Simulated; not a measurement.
# Sr2GaTaO5C, PBE: a self-consistent calculation at fixed positions

Program: an electronic-structure code (development build), plane waves with its own PAW datasets. The cell is a crystal's, with a point defect. It was generated, and needn't be a real material.

## Input

Lengths are in Å, energies in eV and positions fractional. Keys for the starting density, mixing and convergence are left out.

```yaml
crystal:
  lattice:
    - [-0.010989, 5.754427, -0.104068]
    - [5.598504, -0.010989, -0.017591]
    - [2.806212, 2.9454, -4.180281]
  atoms:
    - { symbol: Sr, position: [0.75552, 0.257533, 0.493258] }
    - { symbol: Sr, position: [0.259565, 0.753316, 0.499319] }
    - { symbol: Ga, position: [0.007263, 0.009167, 0.992079] }
    - { symbol: Ta, position: [0.494906, 0.498879, 0.006301] }
    - { symbol: O, position: [0.252944, 0.24678, 0.498777] }
    - { symbol: C, position: [0.758782, 0.751951, 0.498379] }
    - { symbol: O, position: [0.230446, 0.265087, 0.995681] }
    - { symbol: O, position: [0.266072, 0.769598, 0.000242] }
    - { symbol: O, position: [0.764917, 0.728585, 0.009853] }
    - { symbol: O, position: [0.728715, 0.235228, 0.000383] }
kpoints:
  mp_grid: { grid: [4, 4, 5], shift: [0.0, 0.5, 0.0] }
magnetization:
  spin_polarized: false
scf:
  occupations: { method: fermi_dirac }
  lower_state_search: "off"
hamiltonian:
  pseudopotentials: { kind: paw }
  xc: pbe
total_charge: -1
basis:
  ecutwfc: 420
```

## Result

- Free energy: -23887.9287 eV per cell, -2388.7929 eV per atom (its zero depends on the PAW datasets)
- Energy extrapolated to zero smearing: -23887.8693 eV per cell
- Valence electrons: 81
- k-points at the start of the run: 40
- Spin: not polarised

Electrons near each atom are the smooth valence density's integral over a sphere (radii in Å: Sr 1.40, Ga 1.40, Ta 1.40, O 0.95, C 1.06). The spheres may overlap, only waves up to 11 Å⁻¹ are summed, and the values aren't ionic charges.

| Atom | Electrons |
|---|---|
| Sr 1 | 8.07 |
| Sr 2 | 8.06 |
| Ga 3 | 12.83 |
| Ta 4 | 11.84 |
| O 5 | 5.74 |
| C 6 | 3.75 |
| O 7 | 5.74 |
| O 8 | 5.74 |
| O 9 | 5.74 |
| O 10 | 5.74 |

Long-wave Fourier components of the smooth valence density, as its integral over the cell times exp(-iG·r), in electrons:

| h k l | d, Å | Re | Im |
|---|---|---|---|
| 1 0 1 | 4.797 | 2.12 | 2.04 |
| 0 1 1 | 4.643 | 1.62 | 2.13 |
| 1 0 0 | 4.638 | 1.26 | -2.67 |
| 0 1 0 | 4.616 | 1.35 | -2.64 |
| 0 0 1 | 4.117 | 18.8 | -0.36 |
| 1 -1 0 | 4.020 | 14.5 | -0.22 |
| 1 1 1 | 4.004 | 14.5 | -0.15 |
| 1 1 2 | 2.914 | 17.0 | -0.57 |
| 1 -1 1 | 2.906 | 16.8 | 0.33 |
| 2 0 1 | 2.876 | 13.4 | -1.57 |
| 1 -1 -1 | 2.847 | 16.6 | -0.14 |
| 1 1 0 | 2.829 | 16.4 | -1.52 |
| 0 2 1 | 2.799 | 12.8 | -0.85 |
| 1 0 2 | 2.513 | 3.40 | -1.54 |

This state isn't known to be the ground state.
